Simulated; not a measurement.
# FeSnRu2, HSE06: a self-consistent calculation at fixed positions

Program: an electronic-structure code (development build), plane waves with its own PAW datasets. The cell matches entry 1523355 of the Crystallography Open Database, at 1.007 times its volume per atom.

## Input

Lengths are in Å, energies in eV and positions fractional. Keys for the starting density, mixing and convergence are left out.

```yaml
crystal:
  lattice:
    - [0.0, 3.108225, 3.108225]
    - [3.108225, 0.0, 3.108225]
    - [3.108225, 3.108225, 0.0]
  atoms:
    - { symbol: Fe, position: [0.0, 0.0, 0.0] }
    - { symbol: Sn, position: [0.5, 0.5, 0.5] }
    - { symbol: Ru, position: [0.25, 0.25, 0.25] }
    - { symbol: Ru, position: [0.75, 0.75, 0.75] }
kpoints:
  mp_grid: { grid: [3, 3, 3], shift: [0, 0, 0] }
magnetization:
  spin_polarized: false
scf:
  occupations: { method: fermi_dirac }
hamiltonian:
  pseudopotentials: { kind: paw }
  xc: hse06
basis:
  ecutwfc: 420
```

## Result

The hybrid ran on the mesh above. Its free energy and density were then corrected to a 5×5×5 mesh, by adding the change that a PBE run showed between the two meshes.

- Free energy: -22266.6323 eV per cell, -5566.6581 eV per atom (its zero depends on the PAW datasets)
- Valence electrons: 62
- k-points at the start of the run: 4
- Spin: not polarised

Electrons near each atom are the smooth valence density's integral over a sphere (radii in Å: Fe 1.40, Sn 1.40, Ru 1.40). The spheres may overlap, only waves up to 11 Å⁻¹ are summed, and the values aren't ionic charges.

| Atom | Electrons |
|---|---|
| Fe 1 | 15.63 |
| Sn 2 | 12.62 |
| Ru 3 | 15.20 |
| Ru 4 | 15.20 |

Long-wave Fourier components of the smooth valence density, as its integral over the cell times exp(-iG·r), in electrons:

| h k l | d, Å | Re | Im |
|---|---|---|---|
| 0 0 1 | 3.589 | 3.15 | 0.00 |
| 0 1 0 | 3.589 | 3.15 | 0.00 |
| 1 0 0 | 3.589 | 3.15 | 0.00 |
| 1 1 1 | 3.589 | 3.15 | 0.00 |
| 0 1 1 | 3.108 | 0.11 | 0.00 |
| 1 0 1 | 3.108 | 0.11 | 0.00 |
| 1 1 0 | 3.108 | 0.11 | 0.00 |
| 1 2 1 | 2.198 | 28.3 | 0.00 |
| 2 1 1 | 2.198 | 28.3 | 0.00 |
| 0 1 -1 | 2.198 | 28.3 | 0.00 |
| 1 0 -1 | 2.198 | 28.3 | 0.00 |
| 1 1 2 | 2.198 | 28.3 | 0.00 |
| 1 -1 0 | 2.198 | 28.3 | 0.00 |
| 0 1 2 | 1.874 | 3.05 | 0.00 |

This state isn't known to be the ground state.
